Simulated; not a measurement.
# Cd2O2Br2H2, PBEsol: a self-consistent calculation at fixed positions

Program: an electronic-structure code (development build), plane waves with its own PAW datasets. The cell is a known structure type with other elements put in, then strained and with its atoms displaced. It was generated, and needn't be a real material.

## Input

Lengths are in Å, energies in eV and positions fractional. Keys for the starting density, mixing and convergence are left out.

```yaml
crystal:
  lattice:
    - [3.84125, 0.000108, 0.00515]
    - [-1.920532, 3.325928, 0.000217]
    - [0.014377, 0.009001, 10.729464]
  atoms:
    - { symbol: Cd, position: [0.318252, 0.681021, 0.01308] }
    - { symbol: Cd, position: [0.682483, 0.337832, 0.507899] }
    - { symbol: O, position: [0.98716, 0.971321, 0.095537] }
    - { symbol: O, position: [0.016418, 0.005105, 0.591309] }
    - { symbol: Br, position: [0.330571, 0.682231, 0.335136] }
    - { symbol: Br, position: [0.676777, 0.323912, 0.8441] }
    - { symbol: H, position: [0.000232, 0.998124, 0.179947] }
    - { symbol: H, position: [0.006895, 0.992698, 0.680434] }
kpoints:
  mp_grid: { grid: [5, 5, 2], shift: [0.0, 0.0, 0.5] }
magnetization:
  spin_polarized: false
scf:
  occupations: { method: fermi_dirac }
  lower_state_search: "off"
hamiltonian:
  pseudopotentials: { kind: paw }
  xc: pbesol
basis:
  ecutwfc: 420
```

## Result

- Free energy: -22996.5576 eV per cell, -2874.5697 eV per atom (its zero depends on the PAW datasets)
- Energy extrapolated to zero smearing: -22996.5576 eV per cell
- Valence electrons: 68
- k-points at the start of the run: 25
- Spin: not polarised

Electrons near each atom are the smooth valence density's integral over a sphere (radii in Å: Cd 1.40, O 0.95, Br 1.40, H 0.66). The spheres may overlap, only waves up to 11 Å⁻¹ are summed, and the values aren't ionic charges.

| Atom | Electrons |
|---|---|
| Cd 1 | 18.54 |
| Cd 2 | 18.50 |
| O 3 | 5.81 |
| O 4 | 5.75 |
| Br 5 | 6.06 |
| Br 6 | 6.06 |
| H 7 | 1.21 |
| H 8 | 1.07 |

Long-wave Fourier components of the smooth valence density, as its integral over the cell times exp(-iG·r), in electrons:

| h k l | d, Å | Re | Im |
|---|---|---|---|
| 0 0 1 | 10.729 | 0.19 | -0.95 |
| 0 0 2 | 5.365 | 32.9 | -6.29 |
| 0 0 3 | 3.576 | -0.59 | -0.73 |
| 1 0 0 | 3.326 | -4.36 | -0.03 |
| 1 -1 0 | 3.326 | -10.8 | -1.84 |
| 0 1 0 | 3.326 | -5.84 | 1.59 |
| 1 0 1 | 3.180 | -5.97 | -21.3 |
| 1 -1 1 | 3.179 | 4.22 | 19.5 |
| 0 1 1 | 3.178 | 8.18 | 22.2 |
| 1 -1 -1 | 3.176 | -7.01 | 19.0 |
| 0 1 -1 | 3.175 | -5.73 | 22.1 |
| 1 0 -1 | 3.175 | 5.76 | -21.8 |
| 1 0 2 | 2.831 | -7.84 | -9.15 |
| 0 1 2 | 2.829 | -6.90 | -8.52 |

This state isn't known to be the ground state.
